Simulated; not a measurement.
# Au2Li4Sb2Rb2B2H8, PBE: a self-consistent calculation at fixed positions

Program: an electronic-structure code (development build), plane waves with its own PAW datasets. The cell is a stack of two films. It was generated, and needn't be a real material.

## Input

Lengths are in Å, energies in eV and positions fractional. Keys for the starting density, mixing and convergence are left out.

```yaml
crystal:
  lattice:
    - [4.665978, -0.000476, -0.011629]
    - [2.333416, -4.270788, -0.05666]
    - [-0.028846, 0.140446, 11.837861]
  atoms:
    - { symbol: Au, position: [0.24635, 0.987026, 0.103847] }
    - { symbol: Au, position: [0.588902, 0.314528, 0.37617] }
    - { symbol: Li, position: [0.919394, 0.640799, 0.031348] }
    - { symbol: Li, position: [0.249421, 0.982018, 0.312295] }
    - { symbol: Sb, position: [0.580099, 0.31003, 0.167667] }
    - { symbol: Sb, position: [0.911008, 0.652032, 0.449096] }
    - { symbol: Li, position: [0.924606, 0.654127, 0.243161] }
    - { symbol: Li, position: [0.243147, 0.977855, 0.512718] }
    - { symbol: Rb, position: [0.9979, 0.27139, 0.804914] }
    - { symbol: Rb, position: [0.687685, 0.917525, 0.619784] }
    - { symbol: B, position: [0.353593, 0.586757, 0.705427] }
    - { symbol: B, position: [0.704782, 0.891253, 0.906833] }
    - { symbol: H, position: [0.23628, 0.553549, 0.792269] }
    - { symbol: H, position: [0.566359, 0.924912, 0.831956] }
    - { symbol: H, position: [0.565907, 0.41025, 0.692774] }
    - { symbol: H, position: [0.725276, 0.068963, 0.926784] }
    - { symbol: H, position: [0.382152, 0.776469, 0.728326] }
    - { symbol: H, position: [0.931364, 0.686261, 0.892452] }
    - { symbol: H, position: [0.192395, 0.635869, 0.628395] }
    - { symbol: H, position: [0.885154, 0.270502, 0.594196] }
kpoints:
  mp_grid: { grid: [5, 4, 2], shift: [0.0, 0.0, 0.5] }
magnetization:
  spin_polarized: false
scf:
  occupations: { method: fermi_dirac }
  lower_state_search: "off"
hamiltonian:
  pseudopotentials: { kind: paw }
  xc: pbe
basis:
  ecutwfc: 420
```

## Result

- Free energy: -47052.1661 eV per cell, -2352.6083 eV per atom (its zero depends on the PAW datasets)
- Energy extrapolated to zero smearing: -47052.1085 eV per cell
- Valence electrons: 112
- k-points at the start of the run: 20
- Spin: not polarised

Electrons near each atom are the smooth valence density's integral over a sphere (radii in Å: Au 1.40, Li 1.40, Sb 1.40, Rb 1.40, B 1.15, H 0.66). The spheres may overlap, only waves up to 11 Å⁻¹ are summed, and the values aren't ionic charges.

| Atom | Electrons |
|---|---|
| Au 1 | 17.83 |
| Au 2 | 17.98 |
| Li 3 | 3.11 |
| Li 4 | 2.86 |
| Sb 5 | 13.23 |
| Sb 6 | 13.42 |
| Li 7 | 2.88 |
| Li 8 | 2.99 |
| Rb 9 | 7.63 |
| Rb 10 | 7.91 |
| B 11 | 4.35 |
| B 12 | 4.03 |
| H 13 | 0.80 |
| H 14 | 0.93 |
| H 15 | 1.04 |
| H 16 | 1.04 |
| H 17 | 0.97 |
| H 18 | 0.95 |
| H 19 | 0.88 |
| H 20 | 0.64 |

Long-wave Fourier components of the smooth valence density, as its integral over the cell times exp(-iG·r), in electrons:

| h k l | d, Å | Re | Im |
|---|---|---|---|
| 0 0 1 | 11.835 | -7.34 | -22.8 |
| 0 0 2 | 5.918 | 0.92 | -3.91 |
| 0 1 0 | 4.270 | 3.36 | -8.78 |
| 1 1 0 | 4.095 | 4.74 | 3.88 |
| 1 0 0 | 4.094 | -7.13 | 7.94 |
| 0 1 -1 | 4.047 | 26.4 | -5.21 |
| 0 1 1 | 3.986 | 2.52 | -2.75 |
| 0 0 3 | 3.945 | -10.9 | -26.5 |
| 1 1 -1 | 3.889 | -0.99 | -3.17 |
| 1 0 1 | 3.878 | -0.12 | -3.51 |
| 1 0 -1 | 3.861 | 0.52 | -28.4 |
| 1 1 1 | 3.851 | 7.42 | -28.3 |
| 0 1 -2 | 3.502 | 0.07 | 31.3 |
| 0 1 2 | 3.424 | 9.48 | -3.72 |

This state isn't known to be the ground state.
